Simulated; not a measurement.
# O6YbSr2ReAs2Au4F2, PBE: a self-consistent calculation at fixed positions

Program: an electronic-structure code (development build), plane waves with its own PAW datasets. The cell is a stack of two films. It was generated, and needn't be a real material.

## Input

Lengths are in Å, energies in eV and positions fractional. Keys for the starting density, mixing and convergence are left out.

```yaml
crystal:
  lattice:
    - [5.216933, -0.058167, -0.012076]
    - [2.558092, 4.435332, -0.044159]
    - [-0.028609, -0.104288, 12.264169]
  atoms:
    - { symbol: O, position: [0.329113, 0.915479, 0.308415] }
    - { symbol: O, position: [0.196737, 0.23137, 0.053106] }
    - { symbol: O, position: [0.642114, 0.234535, 0.06161] }
    - { symbol: O, position: [0.848483, 0.886813, 0.310232] }
    - { symbol: O, position: [0.856729, 0.39834, 0.305219] }
    - { symbol: O, position: [0.183676, 0.730966, 0.056941] }
    - { symbol: Yb, position: [0.695635, 0.727739, 0.426537] }
    - { symbol: Sr, position: [0.377306, 0.371733, 0.302223] }
    - { symbol: Sr, position: [0.659453, 0.720586, 0.0585] }
    - { symbol: Re, position: [0.024602, 0.051059, 0.178278] }
    - { symbol: As, position: [0.266029, 0.359862, 0.595033] }
    - { symbol: As, position: [0.599256, 0.696735, 0.829396] }
    - { symbol: Au, position: [0.936028, 0.049868, 0.535252] }
    - { symbol: Au, position: [0.292566, 0.368348, 0.755958] }
    - { symbol: Au, position: [0.61538, 0.710843, 0.648837] }
    - { symbol: Au, position: [0.927253, 0.085477, 0.879395] }
    - { symbol: F, position: [0.910867, 0.078023, 0.706068] }
    - { symbol: F, position: [0.258472, 0.37646, 0.925939] }
kpoints:
  mp_grid: { grid: [4, 4, 2], shift: [0.0, 0.0, 0.0] }
magnetization:
  spin_polarized: false
scf:
  occupations: { method: fermi_dirac }
  lower_state_search: "off"
hamiltonian:
  pseudopotentials: { kind: paw }
  xc: pbe
basis:
  ecutwfc: 420
```

## Result

- Free energy: -99073.1001 eV per cell, -5504.0611 eV per atom (its zero depends on the PAW datasets)
- Energy extrapolated to zero smearing: -99072.8836 eV per cell
- Valence electrons: 215
- k-points at the start of the run: 20
- Spin: not polarised

Electrons near each atom are the smooth valence density's integral over a sphere (radii in Å: O 0.95, Yb 1.40, Sr 1.40, Re 1.40, As 1.40, Au 1.40, F 0.96). The spheres may overlap, only waves up to 11 Å⁻¹ are summed, and the values aren't ionic charges.

| Atom | Electrons |
|---|---|
| O 1 | 5.62 |
| O 2 | 5.44 |
| O 3 | 5.45 |
| O 4 | 5.65 |
| O 5 | 5.64 |
| O 6 | 5.49 |
| Yb 7 | 22.50 |
| Sr 8 | 8.11 |
| Sr 9 | 8.13 |
| Re 10 | 13.38 |
| As 11 | 14.77 |
| As 12 | 14.09 |
| Au 13 | 17.76 |
| Au 14 | 18.31 |
| Au 15 | 17.98 |
| Au 16 | 17.60 |
| F 17 | 6.69 |
| F 18 | 6.66 |

Long-wave Fourier components of the smooth valence density, as its integral over the cell times exp(-iG·r), in electrons:

| h k l | d, Å | Re | Im |
|---|---|---|---|
| 0 0 1 | 12.263 | -14.1 | 22.2 |
| 0 0 2 | 6.131 | -4.77 | 2.23 |
| 1 0 0 | 4.548 | 6.30 | 16.2 |
| 0 1 0 | 4.463 | 9.40 | 1.48 |
| 1 1 0 | 4.460 | -4.38 | -11.6 |
| 1 0 1 | 4.271 | 12.1 | -27.3 |
| 1 0 -1 | 4.258 | -1.77 | -8.08 |
| 0 1 -1 | 4.217 | -7.65 | -4.25 |
| 1 1 -1 | 4.209 | 24.4 | 6.45 |
| 1 1 1 | 4.174 | 12.5 | -0.87 |
| 0 1 1 | 4.171 | 11.8 | -29.9 |
| 0 0 3 | 4.088 | 3.50 | -2.23 |
| 1 0 2 | 3.661 | -10.6 | 8.96 |
| 1 0 -2 | 3.645 | 26.1 | 16.2 |

This state isn't known to be the ground state.
